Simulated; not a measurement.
# Ca2Ir2O6, a composed functional: a self-consistent calculation at fixed positions

Program: an electronic-structure code (development build), plane waves with its own PAW datasets. The cell matches entry 9010357 of the Crystallography Open Database, at 1.025 times its volume per atom.

## Input

Lengths are in Å, energies in eV and positions fractional. Keys for the starting density, mixing and convergence are left out.

```yaml
crystal:
  lattice:
    - [3.161929, 0.0, 0.0]
    - [1.580964, -4.98192, 0.0]
    - [0.0, 0.0, -7.358347]
  atoms:
    - { symbol: Ca, position: [0.25035, 0.4993, 0.75] }
    - { symbol: Ca, position: [0.74965, 0.5007, 0.25] }
    - { symbol: Ir, position: [0.0, 0.0, 0.0] }
    - { symbol: Ir, position: [0.0, 0.0, 0.5] }
    - { symbol: O, position: [0.92505, 0.1499, 0.75] }
    - { symbol: O, position: [0.07495, 0.8501, 0.25] }
    - { symbol: O, position: [0.62719, 0.74562, 0.94964] }
    - { symbol: O, position: [0.37281, 0.25438, 0.44964] }
    - { symbol: O, position: [0.37281, 0.25438, 0.05036] }
    - { symbol: O, position: [0.62719, 0.74562, 0.55036] }
kpoints:
  mp_grid: { grid: [4, 2, 2], shift: [0, 0, 0] }
magnetization:
  spin_polarized: false
scf:
  occupations: { method: fermi_dirac, width: 0.0896 }
hamiltonian:
  pseudopotentials: { kind: paw }
  xc: { exchange: pbe, correlation: pbe, exx: { coeff: 0.367 } }
basis:
  ecutwfc: 420
```

## Result

The hybrid ran on the mesh above. Its free energy and density were then corrected to a 6×4×3 mesh, by adding the change that a PBE run showed between the two meshes.

- Free energy: -30908.9336 eV per cell, -3090.8934 eV per atom (its zero depends on the PAW datasets)
- Valence electrons: 90
- k-points at the start of the run: 12
- Spin: not polarised

Electrons near each atom are the smooth valence density's integral over a sphere (radii in Å: Ca 1.40, Ir 1.40, O 0.95). The spheres may overlap, only waves up to 11 Å⁻¹ are summed, and the values aren't ionic charges.

| Atom | Electrons |
|---|---|
| Ca 1 | 8.52 |
| Ca 2 | 8.52 |
| Ir 3 | 16.30 |
| Ir 4 | 16.30 |
| O 5 | 5.79 |
| O 6 | 5.79 |
| O 7 | 5.73 |
| O 8 | 5.73 |
| O 9 | 5.73 |
| O 10 | 5.73 |

Long-wave Fourier components of the smooth valence density, as its integral over the cell times exp(-iG·r), in electrons:

| h k l | d, Å | Re | Im |
|---|---|---|---|
| 0 1 0 | 4.982 | 17.5 | 0.00 |
| 0 1 1 | 4.125 | 1.94 | 0.00 |
| 0 1 -1 | 4.125 | -1.94 | 0.00 |
| 0 0 2 | 3.679 | 16.1 | 0.00 |
| 1 0 0 | 3.014 | 15.0 | 0.00 |
| 1 1 0 | 3.014 | 15.0 | 0.00 |
| 0 1 2 | 2.960 | 24.6 | 0.00 |
| 0 1 -2 | 2.960 | 24.6 | 0.00 |
| 1 0 1 | 2.789 | 2.82 | 0.00 |
| 1 0 -1 | 2.789 | -2.82 | 0.00 |
| 1 1 1 | 2.789 | -2.82 | 0.00 |
| 1 1 -1 | 2.789 | 2.82 | 0.00 |
| 0 2 0 | 2.491 | 7.13 | 0.00 |
| 0 2 1 | 2.359 | 7.01 | 0.00 |

This state isn't known to be the ground state.
